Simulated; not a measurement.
# Ta2Lu4, r2SCAN: a self-consistent calculation at fixed positions

Program: an electronic-structure code (development build), plane waves with its own PAW datasets. The cell is a known structure type with other elements put in, at an estimated volume. It was generated, and needn't be a real material.

## Input

Lengths are in Å, energies in eV and positions fractional. Keys for the starting density, mixing and convergence are left out.

```yaml
crystal:
  lattice:
    - [0.0, 4.119388, 4.119388]
    - [4.119388, 0.0, 4.119388]
    - [4.119388, 4.119388, 0.0]
  atoms:
    - { symbol: Ta, position: [0.0, 0.0, 0.0] }
    - { symbol: Ta, position: [0.25, 0.25, 0.25] }
    - { symbol: Lu, position: [0.625, 0.625, 0.625] }
    - { symbol: Lu, position: [0.125, 0.625, 0.625] }
    - { symbol: Lu, position: [0.625, 0.625, 0.125] }
    - { symbol: Lu, position: [0.625, 0.125, 0.625] }
kpoints:
  mp_grid: { grid: [4, 4, 4], shift: [0.0, 0.0, 0.0] }
magnetization:
  spin_polarized: false
scf:
  occupations: { method: fermi_dirac }
  lower_state_search: "off"
hamiltonian:
  pseudopotentials: { kind: paw }
  xc: r2scan
basis:
  ecutwfc: 500
```

## Result

- Free energy: -78858.1330 eV per cell, -13143.0222 eV per atom (its zero depends on the PAW datasets)
- Energy extrapolated to zero smearing: -78857.9659 eV per cell
- Valence electrons: 126
- k-points at the start of the run: 8
- Spin: not polarised

Electrons near each atom are the smooth valence density's integral over a sphere (radii in Å: Ta 1.40, Lu 1.40). The spheres may overlap, only waves up to 11 Å⁻¹ are summed, and the values aren't ionic charges.

| Atom | Electrons |
|---|---|
| Ta 1 | 10.74 |
| Ta 2 | 10.74 |
| Lu 3 | 23.20 |
| Lu 4 | 23.20 |
| Lu 5 | 23.20 |
| Lu 6 | 23.20 |

Long-wave Fourier components of the smooth valence density, as its integral over the cell times exp(-iG·r), in electrons:

| h k l | d, Å | Re | Im |
|---|---|---|---|
| 0 0 1 | 4.757 | -20.1 | 20.1 |
| 0 1 0 | 4.757 | -20.1 | 20.1 |
| 1 0 0 | 4.757 | -20.1 | 20.1 |
| 1 1 1 | 4.757 | -20.1 | -20.1 |
| 0 1 -1 | 2.913 | 12.5 | 0.00 |
| 1 0 -1 | 2.913 | 12.5 | 0.00 |
| 1 1 2 | 2.913 | 12.5 | 0.00 |
| 1 2 1 | 2.913 | 12.5 | 0.00 |
| 1 -1 0 | 2.913 | 12.5 | 0.00 |
| 2 1 1 | 2.913 | 12.5 | 0.00 |
| 0 1 2 | 2.484 | 26.3 | 26.3 |
| 0 2 1 | 2.484 | 26.3 | 26.3 |
| 1 0 2 | 2.484 | 26.3 | 26.3 |
| 1 1 -1 | 2.484 | 26.3 | -26.3 |

This state isn't known to be the ground state.
